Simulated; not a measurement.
# TlBiS2, r2SCAN: a self-consistent calculation at fixed positions

Program: an electronic-structure code (development build), plane waves with its own PAW datasets. The cell is strained, with displaced atoms. It was generated, and needn't be a real material.

## Input

Lengths are in Å, energies in eV and positions fractional. Keys for the starting density, mixing and convergence are left out.

```yaml
crystal:
  lattice:
    - [2.1221, 3.674594, -0.001478]
    - [-2.123629, 3.675477, -0.002022]
    - [0.001477, -2.453613, 7.549416]
  atoms:
    - { symbol: Tl, position: [0.436331, 0.471759, 0.487028] }
    - { symbol: Bi, position: [0.065189, 0.925105, 0.009707] }
    - { symbol: S, position: [0.313788, 0.2463, 0.781932] }
    - { symbol: S, position: [0.709948, 0.726217, 0.189852] }
kpoints:
  mp_grid: { grid: [5, 5, 3], shift: [0.0, 0.0, 0.5] }
magnetization:
  spin_polarized: false
scf:
  occupations: { method: fermi_dirac }
  lower_state_search: "off"
hamiltonian:
  pseudopotentials: { kind: paw }
  xc: r2scan
basis:
  ecutwfc: 500
```

## Result

- Free energy: -25682.8637 eV per cell, -6420.7159 eV per atom (its zero depends on the PAW datasets)
- Energy extrapolated to zero smearing: -25682.8635 eV per cell
- Valence electrons: 40
- k-points at the start of the run: 38
- Spin: not polarised

Electrons near each atom are the smooth valence density's integral over a sphere (radii in Å: Tl 1.40, Bi 1.40, S 1.32). The spheres may overlap, only waves up to 11 Å⁻¹ are summed, and the values aren't ionic charges.

| Atom | Electrons |
|---|---|
| Tl 1 | 11.14 |
| Bi 2 | 12.60 |
| S 3 | 5.18 |
| S 4 | 5.30 |

Long-wave Fourier components of the smooth valence density, as the integral over the cell of the density times exp(-iG·r), in electrons:

| h k l | d, Å | Re | Im |
|---|---|---|---|
| 0 0 1 | 7.548 | 4.73 | -1.41 |
| 0 0 2 | 3.774 | 11.8 | -0.82 |
| 0 1 0 | 3.629 | -0.27 | 2.68 |
| 1 0 0 | 3.628 | -1.31 | -6.65 |
| 1 1 -1 | 3.628 | 2.66 | -2.84 |
| 0 1 -1 | 3.498 | 9.26 | 5.33 |
| 1 0 -1 | 3.496 | 9.50 | 0.48 |
| 1 1 0 | 3.494 | 9.56 | 4.83 |
| 1 1 -2 | 3.084 | 19.9 | 3.39 |
| 0 1 1 | 3.083 | 19.4 | 5.88 |
| 1 0 1 | 3.083 | 18.0 | -0.18 |
| 0 1 -2 | 2.856 | -2.74 | 4.31 |
| 1 0 -2 | 2.854 | -0.43 | -3.33 |
| 1 1 1 | 2.852 | -0.76 | -4.30 |

This state isn't known to be the ground state.
